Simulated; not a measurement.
# Au3RbSe2, B3LYP: a self-consistent calculation at fixed positions

Program: an electronic-structure code (development build), plane waves with its own PAW datasets. The cell is strained, with displaced atoms. It was generated, and needn't be a real material.

## Input

Lengths are in Å, energies in eV and positions fractional. Keys for the starting density, mixing and convergence are left out.

```yaml
crystal:
  lattice:
    - [5.915615, -0.114759, 0.035296]
    - [-3.057191, 5.339671, -0.005295]
    - [0.030168, 0.012191, 5.086514]
  atoms:
    - { symbol: Au, position: [0.482462, 0.987192, 0.008358] }
    - { symbol: Au, position: [0.990059, 0.488399, 0.977923] }
    - { symbol: Au, position: [0.507309, 0.51903, 0.987034] }
    - { symbol: Rb, position: [0.991215, 0.995334, 0.506045] }
    - { symbol: Se, position: [0.647949, 0.326807, 0.312511] }
    - { symbol: Se, position: [0.325618, 0.659904, 0.678528] }
kpoints:
  mp_grid: { grid: [2, 2, 2], shift: [0, 0, 0] }
magnetization:
  spin_polarized: false
scf:
  occupations: { method: fermi_dirac }
hamiltonian:
  pseudopotentials: { kind: paw }
  xc: b3lyp
basis:
  ecutwfc: 420
```

## Result

The hybrid ran on the mesh above. Its free energy and density were then corrected to a 4×4×4 mesh, by adding the change that a BLYP run showed between the two meshes.

- Free energy: -53731.3128 eV per cell, -8955.2188 eV per atom (its zero depends on the PAW datasets)
- Valence electrons: 98
- k-points at the start of the run: 8
- Spin: not polarised

Electrons near each atom are the smooth valence density's integral over a sphere (radii in Å: Au 1.40, Rb 1.40, Se 1.40). The spheres may overlap, only waves up to 11 Å⁻¹ are summed, and the values aren't ionic charges.

| Atom | Electrons |
|---|---|
| Au 1 | 18.01 |
| Au 2 | 18.09 |
| Au 3 | 18.04 |
| Rb 4 | 7.46 |
| Se 5 | 15.36 |
| Se 6 | 15.54 |

Long-wave Fourier components of the smooth valence density, as the integral over the cell of the density times exp(-iG·r), in electrons:

| h k l | d, Å | Re | Im |
|---|---|---|---|
| 0 1 0 | 5.279 | -23.3 | 1.64 |
| 1 -1 0 | 5.245 | -22.5 | 0.49 |
| 0 0 1 | 5.086 | 29.6 | 2.58 |
| 1 0 0 | 5.076 | -23.9 | -0.87 |
| 0 1 1 | 3.672 | -32.6 | -2.90 |
| 1 -1 1 | 3.666 | -33.7 | -0.29 |
| 0 1 -1 | 3.654 | 5.64 | 5.41 |
| 1 -1 -1 | 3.636 | 5.73 | 0.79 |
| 1 0 1 | 3.616 | 4.95 | 4.02 |
| 1 0 -1 | 3.570 | -31.4 | -2.70 |
| 1 -2 0 | 3.076 | 14.5 | -2.73 |
| 1 1 0 | 2.975 | 14.0 | -2.67 |
| 2 -1 0 | 2.956 | 13.6 | 3.69 |
| 0 2 0 | 2.640 | 24.1 | 0.09 |

This state isn't known to be the ground state.
